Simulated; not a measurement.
# Cd5Pd5, a composed functional: a self-consistent calculation at fixed positions

Program: an electronic-structure code (development build), plane waves with its own PAW datasets. The cell is a slab in vacuum. It was generated, and needn't be a real material.

## Input

Lengths are in Å, energies in eV and positions fractional. Keys for the starting density, mixing and convergence are left out.

```yaml
crystal:
  lattice:
    - [3.56002, 0.0, 0.0]
    - [0.030073, 3.120705, 0.0]
    - [0.0, 0.0, 27.10629]
  atoms:
    - { symbol: Cd, position: [0.994722, 0.994682, 0.026584] }
    - { symbol: Cd, position: [0.977213, 0.026319, 0.143879] }
    - { symbol: Cd, position: [0.87795, 0.947081, 0.253079] }
    - { symbol: Cd, position: [0.947214, 0.917566, 0.361137] }
    - { symbol: Cd, position: [0.896448, 0.953549, 0.480355] }
    - { symbol: Pd, position: [0.482618, 0.491652, 0.081189] }
    - { symbol: Pd, position: [0.522082, 0.414246, 0.193818] }
    - { symbol: Pd, position: [0.472629, 0.502662, 0.314077] }
    - { symbol: Pd, position: [0.440174, 0.512846, 0.423291] }
    - { symbol: Pd, position: [0.456148, 0.468268, 0.530012] }
kpoints:
  mp_grid: { grid: [5, 6, 1], shift: [0.5, 0.5, 0.0] }
magnetization:
  spin_polarized: false
scf:
  occupations: { method: cold, width: 0.0415 }
  lower_state_search: "off"
hamiltonian:
  pseudopotentials: { kind: paw }
  xc:
    exchange: { pbe: { weight: 1.0, kappa: 1.138, mu: 0.1916 } }
    correlation: pbe
basis:
  ecutwfc: 420
```

## Result

- Free energy: -75955.1417 eV per cell, -7595.5142 eV per atom (its zero depends on the PAW datasets)
- Energy extrapolated to zero smearing: -75955.1419 eV per cell
- Valence electrons: 190
- k-points at the start of the run: 15
- Spin: not polarised

Electrons near each atom are the smooth valence density's integral over a sphere (radii in Å: Cd 1.40, Pd 1.40). The spheres may overlap, only waves up to 11 Å⁻¹ are summed, and the values aren't ionic charges.

| Atom | Electrons |
|---|---|
| Cd 1 | 18.71 |
| Cd 2 | 18.96 |
| Cd 3 | 18.95 |
| Cd 4 | 18.98 |
| Cd 5 | 18.94 |
| Pd 6 | 17.23 |
| Pd 7 | 17.44 |
| Pd 8 | 17.40 |
| Pd 9 | 17.27 |
| Pd 10 | 17.19 |

Long-wave Fourier components of the smooth valence density, as its integral over the cell times exp(-iG·r), in electrons:

| h k l | d, Å | Re | Im |
|---|---|---|---|
| 0 0 1 | 27.106 | -19.7 | -103 |
| 0 0 2 | 13.553 | 19.9 | -6.39 |
| 0 0 3 | 9.035 | -15.6 | -24.9 |
| 0 0 4 | 6.777 | 16.0 | -12.7 |
| 0 0 5 | 5.421 | -10.9 | -3.73 |
| 0 0 6 | 4.518 | 19.8 | -16.4 |
| 0 0 7 | 3.872 | -8.52 | -10.3 |
| 1 0 0 | 3.560 | 2.27 | 16.6 |
| 1 0 1 | 3.530 | 29.3 | -5.62 |
| 1 0 -1 | 3.530 | 0.79 | 0.72 |
| 1 0 2 | 3.443 | 1.26 | -6.26 |
| 1 0 -2 | 3.443 | 3.05 | -11.6 |
| 0 0 8 | 3.388 | 4.26 | -12.6 |
| 1 0 3 | 3.312 | 4.13 | -11.3 |

This state isn't known to be the ground state.
